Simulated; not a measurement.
# AgSb2F12, r2SCAN: a self-consistent calculation at fixed positions

Program: an electronic-structure code (development build), plane waves with its own PAW datasets. The cell is a slab in vacuum. It was generated, and needn't be a real material.

## Input

Lengths are in Å, energies in eV and positions fractional. Keys for the starting density, mixing and convergence are left out.

```yaml
crystal:
  lattice:
    - [5.498716, 0.0, 0.0]
    - [-1.174934, -9.46487, 0.0]
    - [0.0, 0.0, 18.41462836]
  atoms:
    - { symbol: Ag, position: [0.897732, 0.447752, 0.4646073] }
    - { symbol: Sb, position: [0.89057, 0.051833, 0.58401143] }
    - { symbol: Sb, position: [0.404035, 0.577675, 0.58148762] }
    - { symbol: F, position: [0.377438, 0.174909, 0.43812449] }
    - { symbol: F, position: [0.324136, 0.675814, 0.4888806] }
    - { symbol: F, position: [0.201529, 0.165558, 0.60753191] }
    - { symbol: F, position: [0.119389, 0.458529, 0.55329027] }
    - { symbol: F, position: [0.592002, 0.96804, 0.56679139] }
    - { symbol: F, position: [0.718357, 0.68385, 0.59625033] }
    - { symbol: F, position: [0.041408, 0.937932, 0.5275264] }
    - { symbol: F, position: [0.675003, 0.937444, 0.39246809] }
    - { symbol: F, position: [0.174588, 0.414519, 0.40745791] }
    - { symbol: F, position: [0.515534, 0.444675, 0.52873843] }
    - { symbol: F, position: [0.865697, 0.174387, 0.49453236] }
    - { symbol: F, position: [0.819802, 0.676767, 0.42063407] }
kpoints:
  mp_grid: { grid: [4, 2, 1], shift: [0.0, 0.5, 0.0] }
magnetization:
  spin_polarized: false
scf:
  occupations: { method: fermi_dirac }
hamiltonian:
  pseudopotentials: { kind: paw }
  xc: r2scan
basis:
  ecutwfc: 500
efield:
  axis: 3
  dipole_correction: true
```

## Result

- Free energy: -30300.4967 eV per cell, -2020.0331 eV per atom (its zero depends on the PAW datasets)
- Energy extrapolated to zero smearing: -30300.1490 eV per cell
- Valence electrons: 133
- k-points at the start of the run: 4
- Spin: not polarised

Electrons near each atom are the smooth valence density's integral over a sphere (radii in Å: Ag 1.40, Sb 1.40, F 0.96). The spheres may overlap, only waves up to 11 Å⁻¹ are summed, and the values aren't ionic charges.

| Atom | Electrons |
|---|---|
| Ag 1 | 17.86 |
| Sb 2 | 14.05 |
| Sb 3 | 13.95 |
| F 4 | 6.36 |
| F 5 | 6.66 |
| F 6 | 6.68 |
| F 7 | 6.82 |
| F 8 | 6.79 |
| F 9 | 6.73 |
| F 10 | 6.78 |
| F 11 | 6.31 |
| F 12 | 6.57 |
| F 13 | 6.84 |
| F 14 | 6.66 |
| F 15 | 6.43 |

Long-wave Fourier components of the smooth valence density, as the integral over the cell of the density times exp(-iG·r), in electrons:

| h k l | d, Å | Re | Im |
|---|---|---|---|
| 0 0 1 | 18.415 | -119 | 11.1 |
| 0 1 0 | 9.465 | -14.7 | -4.18 |
| 0 0 2 | 9.207 | 83.3 | -18.0 |
| 0 1 1 | 8.418 | 13.6 | 9.30 |
| 0 1 -1 | 8.418 | 16.5 | -0.54 |
| 0 1 2 | 6.600 | -12.3 | -13.9 |
| 0 1 -2 | 6.600 | -18.9 | 4.13 |
| 0 0 3 | 6.138 | -38.1 | 18.5 |
| 1 0 0 | 5.457 | 11.7 | 8.86 |
| 1 0 1 | 5.232 | -8.08 | -10.5 |
| 1 0 -1 | 5.232 | -14.8 | -5.35 |
| 0 1 3 | 5.150 | 9.70 | 17.1 |
| 0 1 -3 | 5.150 | 20.7 | -6.17 |
| 1 -1 0 | 5.002 | 11.7 | 28.6 |

This state isn't known to be the ground state.
